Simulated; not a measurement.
# O2NH3, a composed functional: a self-consistent calculation at fixed positions

Program: an electronic-structure code (development build), plane waves with its own PAW datasets. The system is an isolated atom, molecule or cluster in a periodic box.

## Input

Lengths are in Å, energies in eV and positions fractional. Keys for the starting density, mixing and convergence are left out.

```yaml
crystal:
  lattice:
    - [9.860193, 0.0, 0.0]
    - [0.0, 10.471965, 0.0]
    - [0.0, 0.0, 9.195418]
  atoms:
    - { symbol: O, position: [0.395862575, 0.576148299, 0.516197319], spin: 0.3333 }
    - { symbol: O, position: [0.483324367, 0.556182605, 0.404841987], spin: 0.3333 }
    - { symbol: "N", position: [0.556323939, 0.448677915, 0.434492501], spin: 0.3333 }
    - { symbol: H, position: [0.452291645, 0.626260146, 0.595158013], spin: 0.0 }
    - { symbol: H, position: [0.604137425, 0.465175128, 0.528286982], spin: 0.0 }
    - { symbol: H, position: [0.489807825, 0.373739854, 0.455100449], spin: 0.0 }
kpoints:
  mp_grid: { grid: [1, 1, 1], shift: [0.0, 0.0, 0.0] }
magnetization:
  spin_polarized: true
scf:
  occupations: { method: gaussian, width: 0.0187 }
hamiltonian:
  pseudopotentials: { kind: paw }
  xc: { exchange: r2scan, correlation: pbesol }
basis:
  ecutwfc: 500
total_charge: 1
```

## Result

- Free energy: -1560.2785 eV per cell, -260.0464 eV per atom (its zero depends on the PAW datasets)
- Energy extrapolated to zero smearing: -1560.2785 eV per cell
- Valence electrons: 19
- k-points at the start of the run: 1
- Spin: collinear
- Total spin moment of the cell: about 1.0 μB

Electrons near each atom are the smooth valence density's integral over a sphere (radii in Å: O 0.95, N 1.02, H 0.66). The spheres may overlap, only waves up to 11 Å⁻¹ are summed, and the values aren't ionic charges. The spin moments are the program's own, from other spheres that don't overlap.

| Atom | Electrons | Spin moment, μB |
|---|---|---|
| O 1 | 5.81 | 0.17 |
| O 2 | 6.02 | -0.02 |
| N 3 | 5.41 | 0.18 |
| H 4 | 0.84 | -0.01 |
| H 5 | 0.99 | 0.00 |
| H 6 | 0.90 | 0.00 |

Long-wave Fourier components of the smooth valence density, as its integral over the cell times exp(-iG·r), in electrons:

| h k l | d, Å | Re | Im |
|---|---|---|---|
| 0 1 0 | 10.472 | -16.8 | 2.99 |
| 1 0 0 | 9.860 | -16.7 | -2.33 |
| 0 0 1 | 9.195 | -16.7 | -4.26 |
| 1 1 0 | 7.179 | 17.2 | -0.57 |
| 1 -1 0 | 7.179 | 12.3 | 4.35 |
| 0 1 1 | 6.910 | 14.7 | 1.32 |
| 0 1 -1 | 6.910 | 14.8 | -6.54 |
| 1 0 1 | 6.725 | 15.2 | 6.36 |
| 1 0 -1 | 6.725 | 13.9 | -1.91 |
| 1 1 1 | 5.659 | -15.7 | -3.58 |
| 1 1 -1 | 5.659 | -14.5 | 4.16 |
| 1 -1 1 | 5.659 | -11.1 | -7.67 |
| 1 -1 -1 | 5.659 | -10.0 | -0.16 |
| 0 2 0 | 5.236 | 11.2 | -4.91 |

This state isn't known to be the ground state.
